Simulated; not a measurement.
# As4Ti4, r2SCAN: a self-consistent calculation at fixed positions

Program: an electronic-structure code (development build), plane waves with its own PAW datasets. The cell is strained, with displaced atoms. It was generated, and needn't be a real material.

## Input

Lengths are in Å, energies in eV and positions fractional. Keys for the starting density, mixing and convergence are left out.

```yaml
crystal:
  lattice:
    - [1.780843, 3.184697, 0.089595]
    - [-1.872968, 3.237886, 0.061815]
    - [0.093613, 0.294583, 12.285031]
  atoms:
    - { symbol: As, position: [0.987135, 0.020715, 0.001504] }
    - { symbol: As, position: [0.993803, 0.003905, 0.495461] }
    - { symbol: As, position: [0.362401, 0.309188, 0.749377] }
    - { symbol: As, position: [0.679528, 0.666476, 0.252864] }
    - { symbol: Ti, position: [0.362395, 0.311907, 0.128534] }
    - { symbol: Ti, position: [0.665235, 0.657996, 0.631372] }
    - { symbol: Ti, position: [0.326113, 0.358614, 0.377933] }
    - { symbol: Ti, position: [0.661493, 0.680493, 0.871685] }
kpoints:
  mp_grid: { grid: [6, 6, 2], shift: [0.5, 0.0, 0.5] }
magnetization:
  spin_polarized: false
scf:
  occupations: { method: gaussian, width: 0.1073 }
  lower_state_search: "off"
hamiltonian:
  pseudopotentials: { kind: paw }
  xc: r2scan
basis:
  ecutwfc: 500
```

## Result

- Free energy: -29483.6414 eV per cell, -3685.4552 eV per atom (its zero depends on the PAW datasets)
- Energy extrapolated to zero smearing: -29483.6229 eV per cell
- Valence electrons: 108
- k-points at the start of the run: 36
- Spin: not polarised

Electrons near each atom are the smooth valence density's integral over a sphere (radii in Å: As 1.40, Ti 1.40). The spheres may overlap, only waves up to 11 Å⁻¹ are summed, and the values aren't ionic charges.

| Atom | Electrons |
|---|---|
| As 1 | 14.38 |
| As 2 | 14.39 |
| As 3 | 14.46 |
| As 4 | 14.40 |
| Ti 5 | 10.88 |
| Ti 6 | 10.87 |
| Ti 7 | 10.93 |
| Ti 8 | 10.87 |

Long-wave Fourier components of the smooth valence density, as its integral over the cell times exp(-iG·r), in electrons:

| h k l | d, Å | Re | Im |
|---|---|---|---|
| 0 0 1 | 12.274 | -0.49 | -0.09 |
| 0 0 2 | 6.137 | -1.41 | 0.93 |
| 0 0 3 | 4.091 | 0.40 | -2.51 |
| 0 1 0 | 3.215 | -3.24 | -2.02 |
| 1 1 0 | 3.208 | -4.00 | 0.80 |
| 1 1 1 | 3.140 | 0.72 | -0.97 |
| 1 0 0 | 3.135 | -6.59 | 3.21 |
| 0 1 1 | 3.117 | 2.13 | -0.31 |
| 0 1 -1 | 3.103 | 2.00 | -2.44 |
| 0 0 4 | 3.068 | 11.8 | 1.99 |
| 1 1 -1 | 3.068 | -2.00 | -0.41 |
| 1 0 1 | 3.065 | -1.70 | -1.24 |
| 1 0 -1 | 3.010 | -0.25 | 3.55 |
| 1 1 2 | 2.900 | 30.2 | -0.29 |

This state isn't known to be the ground state.
